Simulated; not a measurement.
# Bi2Nb6, PBE: a self-consistent calculation at fixed positions

Program: an electronic-structure code (development build), plane waves with its own PAW datasets. The cell is a known structure type with other elements put in, then strained and with its atoms displaced. It was generated, and needn't be a real material.

## Input

Lengths are in Å, energies in eV and positions fractional. Keys for the starting density, mixing and convergence are left out.

```yaml
crystal:
  lattice:
    - [5.917605, -0.285173, 0.099904]
    - [-0.285173, 5.640843, -0.070864]
    - [0.099904, -0.070864, 5.297548]
  atoms:
    - { symbol: Bi, position: [0.984206, 0.995724, 0.959212] }
    - { symbol: Bi, position: [0.498911, 0.522775, 0.480456] }
    - { symbol: Nb, position: [0.253482, 0.001738, 0.518535] }
    - { symbol: Nb, position: [0.501122, 0.75976, 0.984464] }
    - { symbol: Nb, position: [0.722789, 0.988141, 0.517529] }
    - { symbol: Nb, position: [0.526994, 0.255148, 0.01579] }
    - { symbol: Nb, position: [0.022007, 0.509525, 0.726213] }
    - { symbol: Nb, position: [0.040263, 0.522005, 0.249409] }
kpoints:
  mp_grid: { grid: [3, 3, 4], shift: [0.5, 0.5, 0.0] }
magnetization:
  spin_polarized: false
scf:
  occupations: { method: fermi_dirac }
  lower_state_search: "off"
hamiltonian:
  pseudopotentials: { kind: paw }
  xc: pbe
basis:
  ecutwfc: 420
```

## Result

- Free energy: -52104.1018 eV per cell, -6513.0127 eV per atom (its zero depends on the PAW datasets)
- Energy extrapolated to zero smearing: -52104.0010 eV per cell
- Valence electrons: 108
- k-points at the start of the run: 19
- Spin: not polarised

Electrons near each atom are the smooth valence density's integral over a sphere (radii in Å: Bi 1.40, Nb 1.40). The spheres may overlap, only waves up to 11 Å⁻¹ are summed, and the values aren't ionic charges.

| Atom | Electrons |
|---|---|
| Bi 1 | 13.01 |
| Bi 2 | 13.05 |
| Nb 3 | 11.21 |
| Nb 4 | 11.26 |
| Nb 5 | 11.24 |
| Nb 6 | 11.18 |
| Nb 7 | 11.32 |
| Nb 8 | 11.29 |

Long-wave Fourier components of the smooth valence density, as the integral over the cell of the density times exp(-iG·r), in electrons:

| h k l | d, Å | Re | Im |
|---|---|---|---|
| 1 0 0 | 5.893 | -2.47 | -1.32 |
| 0 1 0 | 5.619 | 0.55 | 4.85 |
| 0 0 1 | 5.294 | -1.79 | 3.79 |
| 1 -1 0 | 4.281 | -0.16 | 4.20 |
| 1 0 1 | 4.006 | 1.75 | 6.63 |
| 0 1 -1 | 3.899 | 4.79 | -7.65 |
| 1 1 0 | 3.882 | 2.05 | 4.49 |
| 1 0 -1 | 3.874 | 3.84 | -0.81 |
| 0 1 1 | 3.809 | 2.77 | 3.98 |
| 1 -1 1 | 3.400 | -0.81 | 0.51 |
| 1 -1 -1 | 3.262 | 1.52 | -1.81 |
| 1 1 1 | 3.139 | 6.13 | 2.30 |
| 1 1 -1 | 3.121 | 1.37 | 1.64 |
| 2 0 0 | 2.946 | 27.6 | -7.78 |

This state isn't known to be the ground state.
